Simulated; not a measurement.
# O4F4In4, a composed functional: a self-consistent calculation at fixed positions

Program: an electronic-structure code (development build), plane waves with its own PAW datasets. The cell is a crystal's, with a point defect. It was generated, and needn't be a real material.

## Input

Lengths are in Å, energies in eV and positions fractional. Keys for the starting density, mixing and convergence are left out.

```yaml
crystal:
  lattice:
    - [-4.328847, 0.004905, 3.640586]
    - [4.320787, -0.001355, 3.631017]
    - [-0.007846, 5.269903, 3.63837]
  atoms:
    - { symbol: O, position: [0.758836, 0.991893, 0.512323] }
    - { symbol: F, position: [0.011766, 0.267501, 0.972401] }
    - { symbol: O, position: [0.258488, 0.010597, 0.479339] }
    - { symbol: O, position: [0.990162, 0.738079, 0.033811] }
    - { symbol: F, position: [0.489173, 0.492197, 0.011214] }
    - { symbol: O, position: [0.982707, 0.485223, 0.514334] }
    - { symbol: F, position: [0.509955, 0.510661, 0.496593] }
    - { symbol: F, position: [0.503851, 0.990881, 0.004632] }
    - { symbol: In, position: [0.662364, 0.318672, 0.250194] }
    - { symbol: In, position: [0.067834, 0.904249, 0.261679] }
    - { symbol: In, position: [0.309545, 0.674787, 0.742753] }
    - { symbol: In, position: [0.922522, 0.07721, 0.759284] }
kpoints:
  mp_grid: { grid: [4, 4, 4], shift: [0.0, 0.5, 0.5] }
magnetization:
  spin_polarized: false
scf:
  occupations: { method: gaussian, width: 0.1736 }
  lower_state_search: "off"
hamiltonian:
  pseudopotentials: { kind: paw }
  xc: { exchange: r2scan, correlation: pbe }
total_charge: -1
basis:
  ecutwfc: 500
```

## Result

- Free energy: -27953.5797 eV per cell, -2329.4650 eV per atom (its zero depends on the PAW datasets)
- Energy extrapolated to zero smearing: -27953.5703 eV per cell
- Valence electrons: 105
- k-points at the start of the run: 32
- Spin: not polarised

Electrons near each atom are the smooth valence density's integral over a sphere (radii in Å: O 0.95, F 0.96, In 1.40). The spheres may overlap, only waves up to 11 Å⁻¹ are summed, and the values aren't ionic charges.

| Atom | Electrons |
|---|---|
| O 1 | 5.69 |
| F 2 | 6.81 |
| O 3 | 5.73 |
| O 4 | 5.71 |
| F 5 | 6.75 |
| O 6 | 5.66 |
| F 7 | 6.76 |
| F 8 | 6.76 |
| In 9 | 11.37 |
| In 10 | 11.46 |
| In 11 | 11.35 |
| In 12 | 11.45 |

Long-wave Fourier components of the smooth valence density, as its integral over the cell times exp(-iG·r), in electrons:

| h k l | d, Å | Re | Im |
|---|---|---|---|
| 0 0 1 | 5.268 | 0.78 | -0.64 |
| 1 0 1 | 4.929 | 7.55 | 2.15 |
| 1 0 0 | 4.922 | 7.22 | 0.38 |
| 0 1 0 | 4.918 | 6.18 | -0.11 |
| 0 1 1 | 4.917 | -5.35 | -1.88 |
| 1 -1 0 | 4.325 | -0.13 | 0.34 |
| 1 1 1 | 3.636 | 0.18 | 0.63 |
| 1 -1 1 | 3.345 | -30.8 | 0.85 |
| 1 -1 -1 | 3.340 | 27.8 | 3.41 |
| 1 1 2 | 2.994 | -25.4 | -3.21 |
| 1 1 0 | 2.991 | 28.6 | 0.93 |
| 1 0 2 | 2.973 | -7.80 | 2.62 |
| 0 1 -1 | 2.970 | 4.08 | -1.35 |
| 0 1 2 | 2.969 | -3.91 | 1.86 |

This state isn't known to be the ground state.
